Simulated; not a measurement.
# Hg5Sr, r2SCAN: a self-consistent calculation at fixed positions

Program: an electronic-structure code (development build), plane waves with its own PAW datasets. The cell is a known structure type with other elements put in, at an estimated volume, with no exact symmetry. It was generated, and needn't be a real material.

## Input

Lengths are in Å, energies in eV and positions fractional. Keys for the starting density, mixing and convergence are left out.

```yaml
crystal:
  lattice:
    - [6.21260294, -0.00396132, 4.449e-05]
    - [-3.10973191, 5.38058929, -0.00105385]
    - [3.46e-05, -0.00091841, 4.79029851]
  atoms:
    - { symbol: Hg, position: [0.308122, 0.680754, 0.037481] }
    - { symbol: Hg, position: [0.664678, 0.310056, 0.993653] }
    - { symbol: Sr, position: [0.995083, 0.952723, 0.011563] }
    - { symbol: Hg, position: [0.52316, 0.017495, 0.501975] }
    - { symbol: Hg, position: [0.521175, 0.510461, 0.519922] }
    - { symbol: Hg, position: [0.990825, 0.496232, 0.461936] }
kpoints:
  mp_grid: { grid: [4, 4, 4], shift: [0.5, 0.5, 0.0] }
magnetization:
  spin_polarized: false
scf:
  occupations: { method: fermi_dirac }
  lower_state_search: "off"
hamiltonian:
  pseudopotentials: { kind: paw }
  xc: r2scan
basis:
  ecutwfc: 500
```

## Result

- Free energy: -72694.9992 eV per cell, -12115.8332 eV per atom (its zero depends on the PAW datasets)
- Energy extrapolated to zero smearing: -72694.9532 eV per cell
- Valence electrons: 110
- k-points at the start of the run: 32
- Spin: not polarised

Electrons near each atom are the smooth valence density's integral over a sphere (radii in Å: Hg 1.40, Sr 1.40). The spheres may overlap, only waves up to 11 Å⁻¹ are summed, and the values aren't ionic charges.

| Atom | Electrons |
|---|---|
| Hg 1 | 18.67 |
| Hg 2 | 18.67 |
| Sr 3 | 7.94 |
| Hg 4 | 18.64 |
| Hg 5 | 18.59 |
| Hg 6 | 18.67 |

Long-wave Fourier components of the smooth valence density, as its integral over the cell times exp(-iG·r), in electrons:

| h k l | d, Å | Re | Im |
|---|---|---|---|
| 1 -1 0 | 5.383 | -32.4 | -4.33 |
| 0 1 0 | 5.379 | -23.7 | 0.66 |
| 1 0 0 | 5.377 | -24.3 | 4.67 |
| 0 0 1 | 4.790 | -9.45 | -5.29 |
| 1 -1 1 | 3.579 | 3.56 | 4.64 |
| 1 -1 -1 | 3.578 | -1.85 | -8.43 |
| 0 1 -1 | 3.578 | 4.42 | -0.68 |
| 1 0 -1 | 3.577 | 11.1 | -0.47 |
| 0 1 1 | 3.577 | 11.4 | 4.46 |
| 1 0 1 | 3.576 | 3.87 | -10.1 |
| 1 -2 0 | 3.107 | 15.6 | -2.64 |
| 2 -1 0 | 3.106 | 16.3 | 1.52 |
| 1 1 0 | 3.104 | 17.3 | 4.15 |
| 2 -2 0 | 2.691 | 34.0 | -3.93 |

This state isn't known to be the ground state.
